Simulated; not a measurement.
# Al2HgS4, a composed functional: a self-consistent calculation at fixed positions

Program: an electronic-structure code (development build), plane waves with its own PAW datasets. The cell is strained, with displaced atoms. It was generated, and needn't be a real material.

## Input

Lengths are in Å, energies in eV and positions fractional. Keys for the starting density, mixing and convergence are left out.

```yaml
crystal:
  lattice:
    - [-0.0249, 5.489909, 0.009769]
    - [5.5259, -0.0249, -0.006683]
    - [2.756747, 2.723373, -5.033222]
  atoms:
    - { symbol: Al, position: [0.506634, 0.503313, 0.999161] }
    - { symbol: Hg, position: [0.99214, 0.00028, 0.989125] }
    - { symbol: Al, position: [0.735077, 0.23765, 0.533076] }
    - { symbol: S, position: [0.397456, 0.416592, 0.726013] }
    - { symbol: S, position: [0.563474, 0.124355, 0.276494] }
    - { symbol: S, position: [0.872736, 0.865491, 0.719612] }
    - { symbol: S, position: [0.111436, 0.593362, 0.282231] }
kpoints:
  mp_grid: { grid: [2, 2, 2], shift: [0, 0, 0] }
magnetization:
  spin_polarized: false
scf:
  occupations: { method: fermi_dirac, width: 0.0568 }
hamiltonian:
  pseudopotentials: { kind: paw }
  xc:
    exchange: pbe
    correlation: pbe
    exx: { coeff: 0.489, omega: 0.248 }
basis:
  ecutwfc: 420
```

## Result

The hybrid ran on the mesh above. Its free energy and density were then corrected to a 4×4×4 mesh, by adding the change that a PBE run showed between the two meshes.

- Free energy: -18515.3441 eV per cell, -2645.0492 eV per atom (its zero depends on the PAW datasets)
- Valence electrons: 50
- k-points at the start of the run: 8
- Spin: not polarised

Electrons near each atom are the smooth valence density's integral over a sphere (radii in Å: Al 1.40, Hg 1.40, S 1.32). The spheres may overlap, only waves up to 11 Å⁻¹ are summed, and the values aren't ionic charges.

| Atom | Electrons |
|---|---|
| Al 1 | 2.44 |
| Hg 2 | 18.62 |
| Al 3 | 2.39 |
| S 4 | 5.48 |
| S 5 | 5.42 |
| S 6 | 5.54 |
| S 7 | 5.45 |

Long-wave Fourier components of the smooth valence density, as its integral over the cell times exp(-iG·r), in electrons:

| h k l | d, Å | Re | Im |
|---|---|---|---|
| 0 0 1 | 5.035 | 13.3 | 1.38 |
| 0 1 1 | 4.849 | 13.6 | 1.82 |
| 0 1 0 | 4.839 | 13.5 | -1.02 |
| 1 0 0 | 4.827 | 13.6 | 1.64 |
| 1 0 1 | 4.813 | 12.9 | 0.90 |
| 1 -1 0 | 3.912 | 15.0 | 0.00 |
| 1 1 1 | 3.877 | 14.8 | 2.81 |
| 1 -1 -1 | 3.096 | 14.8 | -11.0 |
| 1 -1 1 | 3.083 | 12.8 | 12.3 |
| 1 1 0 | 3.073 | 12.7 | 11.3 |
| 1 1 2 | 3.071 | 14.3 | -8.57 |
| 0 1 2 | 2.872 | 12.5 | 1.04 |
| 1 0 -1 | 2.868 | 12.7 | -0.48 |
| 0 1 -1 | 2.866 | 12.7 | -0.61 |

This state isn't known to be the ground state.
